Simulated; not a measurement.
# Rb3Au3Sb2, HSE06: a self-consistent calculation at fixed positions

Program: an electronic-structure code (development build), plane waves with its own PAW datasets. The cell matches entry 1510512 of the Crystallography Open Database, at 0.979 times its volume per atom.

## Input

Lengths are in Å, energies in eV and positions fractional. Keys for the starting density, mixing and convergence are left out.

```yaml
crystal:
  lattice:
    - [3.198811, 5.540501, 0.0]
    - [-3.198811, 5.540501, 0.0]
    - [-3.198811, 1.846831, 7.179079]
  atoms:
    - { symbol: Rb, position: [0.5, 0.0, 0.5] }
    - { symbol: Rb, position: [0.0813, 0.8374, 0.2439] }
    - { symbol: Rb, position: [0.9187, 0.1626, 0.7561] }
    - { symbol: Au, position: [0.5, 0.5, 0.0] }
    - { symbol: Au, position: [0.0, 0.5, 0.0] }
    - { symbol: Au, position: [0.5, 0.0, 0.0] }
    - { symbol: Sb, position: [0.2471, 0.5058, 0.7413] }
    - { symbol: Sb, position: [0.7529, 0.4942, 0.2587] }
kpoints:
  mp_grid: { grid: [2, 2, 2], shift: [0, 0, 0] }
magnetization:
  spin_polarized: false
scf:
  occupations: { method: fermi_dirac }
hamiltonian:
  pseudopotentials: { kind: paw }
  xc: hse06
basis:
  ecutwfc: 420
```

## Result

The hybrid ran on the mesh above. Its free energy and density were then corrected to a 4×4×3 mesh, by adding the change that a PBE run showed between the two meshes.

- Free energy: -62247.6046 eV per cell, -7780.9506 eV per atom (its zero depends on the PAW datasets)
- Valence electrons: 114
- k-points at the start of the run: 4
- Spin: not polarised

Electrons near each atom are the smooth valence density's integral over a sphere (radii in Å: Rb 1.40, Au 1.40, Sb 1.40). The spheres may overlap, only waves up to 11 Å⁻¹ are summed, and the values aren't ionic charges.

| Atom | Electrons |
|---|---|
| Rb 1 | 7.45 |
| Rb 2 | 7.48 |
| Rb 3 | 7.48 |
| Au 4 | 17.91 |
| Au 5 | 17.91 |
| Au 6 | 17.91 |
| Sb 7 | 13.30 |
| Sb 8 | 13.30 |

Long-wave Fourier components of the smooth valence density, as its integral over the cell times exp(-iG·r), in electrons:

| h k l | d, Å | Re | Im |
|---|---|---|---|
| 0 0 1 | 7.179 | 43.7 | 0.00 |
| 0 1 1 | 5.366 | -10.7 | 0.00 |
| 1 0 0 | 5.366 | -10.7 | 0.00 |
| 1 1 0 | 5.366 | -10.7 | 0.00 |
| 0 1 0 | 4.927 | -26.9 | 0.00 |
| 1 0 -1 | 4.927 | -26.9 | 0.00 |
| 1 1 1 | 4.927 | -26.9 | 0.00 |
| 0 1 2 | 3.861 | 7.68 | 0.00 |
| 1 0 1 | 3.861 | 7.68 | 0.00 |
| 1 1 -1 | 3.861 | 7.68 | 0.00 |
| 0 0 2 | 3.590 | 15.0 | 0.00 |
| 0 1 -1 | 3.401 | -23.8 | 0.00 |
| 1 1 2 | 3.401 | -23.8 | 0.00 |
| 1 0 -2 | 3.401 | -23.8 | 0.00 |

This state isn't known to be the ground state.
